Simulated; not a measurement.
# ScSb, r2SCAN: a self-consistent calculation at fixed positions

Program: an electronic-structure code (development build), plane waves with its own PAW datasets. The system is an isolated atom, molecule or cluster in a periodic box.

## Input

Lengths are in Å, energies in eV and positions fractional. Keys for the starting density, mixing and convergence are left out.

```yaml
crystal:
  lattice:
    - [10.352911, 0.0, 0.0]
    - [0.0, 12.629846, 0.0]
    - [0.0, 0.0, 9.839724]
  atoms:
    - { symbol: Sc, position: [0.128862, 0.180524, 0.393716] }
    - { symbol: Sb, position: [0.178533, 0.424724, 0.452251] }
kpoints:
  mp_grid: { grid: [1, 1, 1], shift: [0.0, 0.0, 0.0] }
magnetization:
  spin_polarized: false
scf:
  occupations: { method: fermi_dirac, width: 0.0626 }
  lower_state_search: "off"
hamiltonian:
  pseudopotentials: { kind: paw }
  xc: r2scan
basis:
  ecutwfc: 500
```

## Result

- Free energy: -8633.7714 eV per cell, -4316.8857 eV per atom (its zero depends on the PAW datasets)
- Energy extrapolated to zero smearing: -8633.7443 eV per cell
- Valence electrons: 26
- k-points at the start of the run: 1
- Spin: not polarised

Electrons near each atom are the smooth valence density's integral over a sphere (radii in Å: Sc 1.40, Sb 1.40). The spheres may overlap, only waves up to 11 Å⁻¹ are summed, and the values aren't ionic charges.

| Atom | Electrons |
|---|---|
| Sc 1 | 9.22 |
| Sb 2 | 12.85 |

Long-wave Fourier components of the smooth valence density, as its integral over the cell times exp(-iG·r), in electrons:

| h k l | d, Å | Re | Im |
|---|---|---|---|
| 0 1 0 | 12.630 | -9.01 | -16.1 |
| 1 0 0 | 10.353 | 13.2 | -20.3 |
| 0 0 1 | 9.840 | -21.5 | -10.4 |
| 1 1 0 | 8.007 | -14.8 | -0.51 |
| 1 -1 0 | 8.007 | 9.48 | 17.0 |
| 0 1 1 | 7.762 | 1.43 | 14.2 |
| 0 1 -1 | 7.762 | 15.9 | 11.7 |
| 1 0 1 | 7.132 | -18.6 | 11.3 |
| 1 0 -1 | 7.132 | -2.89 | 22.8 |
| 0 2 0 | 6.315 | 1.61 | 4.16 |
| 1 1 1 | 6.210 | 9.87 | 4.31 |
| 1 1 -1 | 6.210 | 15.5 | -6.04 |
| 1 -1 1 | 6.210 | -1.44 | -20.2 |
| 1 -1 -1 | 6.210 | -12.8 | -9.39 |

This state isn't known to be the ground state.
